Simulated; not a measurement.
# Si8Y4, r2SCAN: a self-consistent calculation at fixed positions

Program: an electronic-structure code (development build), plane waves with its own PAW datasets. The cell is strained, with displaced atoms. It was generated, and needn't be a real material.

## Input

Lengths are in Å, energies in eV and positions fractional. Keys for the starting density, mixing and convergence are left out.

```yaml
crystal:
  lattice:
    - [7.767028, -0.068675, 0.045412]
    - [-3.942988, 6.749562, -0.037774]
    - [0.024416, -0.009355, 4.173226]
  atoms:
    - { symbol: Si, position: [0.165328, 0.325084, 0.442157] }
    - { symbol: Si, position: [0.174607, 0.853024, 0.564817] }
    - { symbol: Si, position: [0.603076, 0.294751, 0.492715] }
    - { symbol: Si, position: [0.669451, 0.828038, 0.537033] }
    - { symbol: Si, position: [0.337405, 0.14545, 0.547739] }
    - { symbol: Si, position: [0.352065, 0.6877, 0.486133] }
    - { symbol: Si, position: [0.866553, 0.185562, 0.469507] }
    - { symbol: Si, position: [0.848388, 0.686311, 0.54046] }
    - { symbol: "Y", position: [0.986524, 0.98855, 0.007683] }
    - { symbol: "Y", position: [0.003245, 0.464732, 0.003097] }
    - { symbol: "Y", position: [0.483176, 0.965443, 0.991286] }
    - { symbol: "Y", position: [0.529799, 0.482733, 0.039543] }
kpoints:
  mp_grid: { grid: [3, 3, 4], shift: [0.5, 0.0, 0.5] }
magnetization:
  spin_polarized: false
scf:
  occupations: { method: fermi_dirac }
  lower_state_search: "off"
hamiltonian:
  pseudopotentials: { kind: paw }
  xc: r2scan
basis:
  ecutwfc: 500
```

## Result

- Free energy: -20551.5227 eV per cell, -1712.6269 eV per atom (its zero depends on the PAW datasets)
- Energy extrapolated to zero smearing: -20551.4337 eV per cell
- Valence electrons: 76
- k-points at the start of the run: 18
- Spin: not polarised

Electrons near each atom are the smooth valence density's integral over a sphere (radii in Å: Si 1.40, Y 1.40). The spheres may overlap, only waves up to 11 Å⁻¹ are summed, and the values aren't ionic charges.

| Atom | Electrons |
|---|---|
| Si 1 | 3.93 |
| Si 2 | 4.15 |
| Si 3 | 4.09 |
| Si 4 | 3.94 |
| Si 5 | 4.53 |
| Si 6 | 3.82 |
| Si 7 | 3.92 |
| Si 8 | 3.83 |
| Y 9 | 9.01 |
| Y 10 | 8.95 |
| Y 11 | 9.03 |
| Y 12 | 8.99 |

Long-wave Fourier components of the smooth valence density, as its integral over the cell times exp(-iG·r), in electrons:

| h k l | d, Å | Re | Im |
|---|---|---|---|
| 1 -1 0 | 6.775 | 0.69 | 0.11 |
| 0 1 0 | 6.714 | 1.89 | -0.53 |
| 1 0 0 | 6.672 | -0.45 | 0.17 |
| 0 0 1 | 4.173 | 12.0 | -0.81 |
| 1 -2 0 | 3.908 | 0.12 | 0.25 |
| 2 -1 0 | 3.883 | 0.88 | 7.40 |
| 1 1 0 | 3.849 | -0.11 | -3.24 |
| 1 -1 1 | 3.573 | 0.97 | -1.00 |
| 0 1 -1 | 3.551 | 1.23 | -2.78 |
| 1 0 1 | 3.550 | 1.12 | 1.86 |
| 0 1 1 | 3.537 | -2.64 | 2.62 |
| 1 -1 -1 | 3.534 | -2.09 | 2.59 |
| 1 0 -1 | 3.526 | 0.41 | 0.90 |
| 2 -2 0 | 3.387 | 15.1 | -7.30 |

This state isn't known to be the ground state.
